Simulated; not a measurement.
# Cs4P6, a composed functional: a self-consistent calculation at fixed positions

Program: an electronic-structure code (development build), plane waves with its own PAW datasets. The cell is disordered. It was generated, and needn't be a real material.

## Input

Lengths are in Å, energies in eV and positions fractional. Keys for the starting density, mixing and convergence are left out.

```yaml
crystal:
  lattice:
    - [7.790751, 0.793056, -0.305051]
    - [0.249292, 7.177694, -0.395486]
    - [-0.077741, 0.560835, 6.612135]
  atoms:
    - { symbol: Cs, position: [0.454236, 0.615377, 0.114596] }
    - { symbol: Cs, position: [0.486596, 0.118941, 0.797609] }
    - { symbol: P, position: [0.674604, 0.43841, 0.540555] }
    - { symbol: P, position: [0.066788, 0.66246, 0.315876] }
    - { symbol: P, position: [0.657519, 0.894403, 0.40599] }
    - { symbol: P, position: [0.196213, 0.482834, 0.651863] }
    - { symbol: P, position: [0.430787, 0.688962, 0.612773] }
    - { symbol: P, position: [0.878634, 0.55049, 0.03872] }
    - { symbol: Cs, position: [0.156642, 0.197359, 0.271282] }
    - { symbol: Cs, position: [0.003129, 0.902883, 0.766117] }
kpoints:
  mp_grid: { grid: [3, 3, 3], shift: [0.0, 0.5, 0.5] }
magnetization:
  spin_polarized: false
scf:
  occupations: { method: cold, width: 0.1556 }
  lower_state_search: "off"
hamiltonian:
  pseudopotentials: { kind: paw }
  xc: { exchange: rpbe, correlation: lda }
basis:
  ecutwfc: 420
```

## Result

- Free energy: -27618.6131 eV per cell, -2761.8613 eV per atom (its zero depends on the PAW datasets)
- Energy extrapolated to zero smearing: -27618.6052 eV per cell
- Valence electrons: 66
- k-points at the start of the run: 14
- Spin: not polarised

Electrons near each atom are the smooth valence density's integral over a sphere (radii in Å: Cs 1.40, P 1.39). The spheres may overlap, only waves up to 11 Å⁻¹ are summed, and the values aren't ionic charges.

| Atom | Electrons |
|---|---|
| Cs 1 | 6.76 |
| Cs 2 | 6.74 |
| P 3 | 4.06 |
| P 4 | 4.16 |
| P 5 | 4.04 |
| P 6 | 4.23 |
| P 7 | 4.24 |
| P 8 | 4.10 |
| Cs 9 | 6.73 |
| Cs 10 | 6.73 |

Long-wave Fourier components of the smooth valence density, as its integral over the cell times exp(-iG·r), in electrons:

| h k l | d, Å | Re | Im |
|---|---|---|---|
| 1 0 0 | 7.754 | -2.74 | -5.98 |
| 0 1 0 | 7.120 | -4.77 | 6.83 |
| 0 0 1 | 6.626 | -3.64 | 2.05 |
| 1 1 0 | 5.650 | -1.48 | 1.49 |
| 1 0 -1 | 5.157 | 1.93 | 3.07 |
| 0 1 1 | 4.938 | -0.22 | 6.02 |
| 1 0 1 | 4.926 | -0.96 | -3.35 |
| 1 -1 0 | 4.915 | 4.28 | 0.66 |
| 0 1 -1 | 4.768 | -0.93 | -5.87 |
| 1 1 -1 | 4.312 | 8.44 | -5.41 |
| 1 1 1 | 4.287 | -8.73 | 2.50 |
| 1 -1 -1 | 4.053 | -5.66 | -0.05 |
| 2 0 0 | 3.877 | 9.86 | -4.85 |
| 1 -1 1 | 3.850 | 5.97 | -6.75 |

This state isn't known to be the ground state.
